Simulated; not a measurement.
# BiAg2I4, a composed functional: a self-consistent calculation at fixed positions

Program: an electronic-structure code (development build), plane waves with its own PAW datasets. The cell is a known structure type with other elements put in, then strained and with its atoms displaced. It was generated, and needn't be a real material.

## Input

Lengths are in Å, energies in eV and positions fractional. Keys for the starting density, mixing and convergence are left out.

```yaml
crystal:
  lattice:
    - [6.429364, -0.006576, 0.010271]
    - [-0.006576, 6.434143, -0.003235]
    - [0.010271, -0.003235, 6.427332]
  atoms:
    - { symbol: Bi, position: [0.984141, 0.01302, 0.975082] }
    - { symbol: Ag, position: [0.9964, 0.521195, 0.490443] }
    - { symbol: Ag, position: [0.502276, 0.015244, 0.491216] }
    - { symbol: I, position: [0.239197, 0.258645, 0.20504] }
    - { symbol: I, position: [0.27532, 0.735883, 0.790884] }
    - { symbol: I, position: [0.727759, 0.72784, 0.208567] }
    - { symbol: I, position: [0.73359, 0.246785, 0.806564] }
kpoints:
  mp_grid: { grid: [3, 3, 3], shift: [0.0, 0.0, 0.5] }
magnetization:
  spin_polarized: false
scf:
  occupations: { method: methfessel_paxton, width: 0.0564 }
  lower_state_search: "off"
hamiltonian:
  pseudopotentials: { kind: paw }
  xc: { exchange: r2scan, correlation: pbe }
basis:
  ecutwfc: 500
```

## Result

- Free energy: -57724.7000 eV per cell, -8246.3857 eV per atom (its zero depends on the PAW datasets)
- Energy extrapolated to zero smearing: -57724.6999 eV per cell
- Valence electrons: 121
- k-points at the start of the run: 14
- Spin: not polarised

Electrons near each atom are the smooth valence density's integral over a sphere (radii in Å: Bi 1.40, Ag 1.40, I 1.40). The spheres may overlap, only waves up to 11 Å⁻¹ are summed, and the values aren't ionic charges.

| Atom | Electrons |
|---|---|
| Bi 1 | 13.06 |
| Ag 2 | 17.88 |
| Ag 3 | 17.87 |
| I 4 | 15.15 |
| I 5 | 15.14 |
| I 6 | 15.13 |
| I 7 | 15.26 |

Long-wave Fourier components of the smooth valence density, as its integral over the cell times exp(-iG·r), in electrons:

| h k l | d, Å | Re | Im |
|---|---|---|---|
| 0 1 0 | 6.434 | 8.71 | -0.50 |
| 1 0 0 | 6.429 | 7.56 | 1.85 |
| 0 0 1 | 6.427 | -4.82 | -0.37 |
| 1 0 1 | 4.553 | 9.73 | 0.65 |
| 1 -1 0 | 4.553 | -20.0 | 2.05 |
| 0 1 -1 | 4.550 | 9.99 | -6.38 |
| 0 1 1 | 4.545 | 9.53 | 0.33 |
| 1 1 0 | 4.543 | -19.8 | 0.49 |
| 1 0 -1 | 4.538 | 9.14 | 2.21 |
| 1 -1 1 | 3.720 | 36.2 | -36.1 |
| 1 1 1 | 3.713 | 35.1 | 44.5 |
| 1 -1 -1 | 3.710 | 38.0 | 47.8 |
| 1 1 -1 | 3.707 | 42.5 | -51.6 |
| 0 2 0 | 3.217 | -7.87 | -11.6 |

This state isn't known to be the ground state.
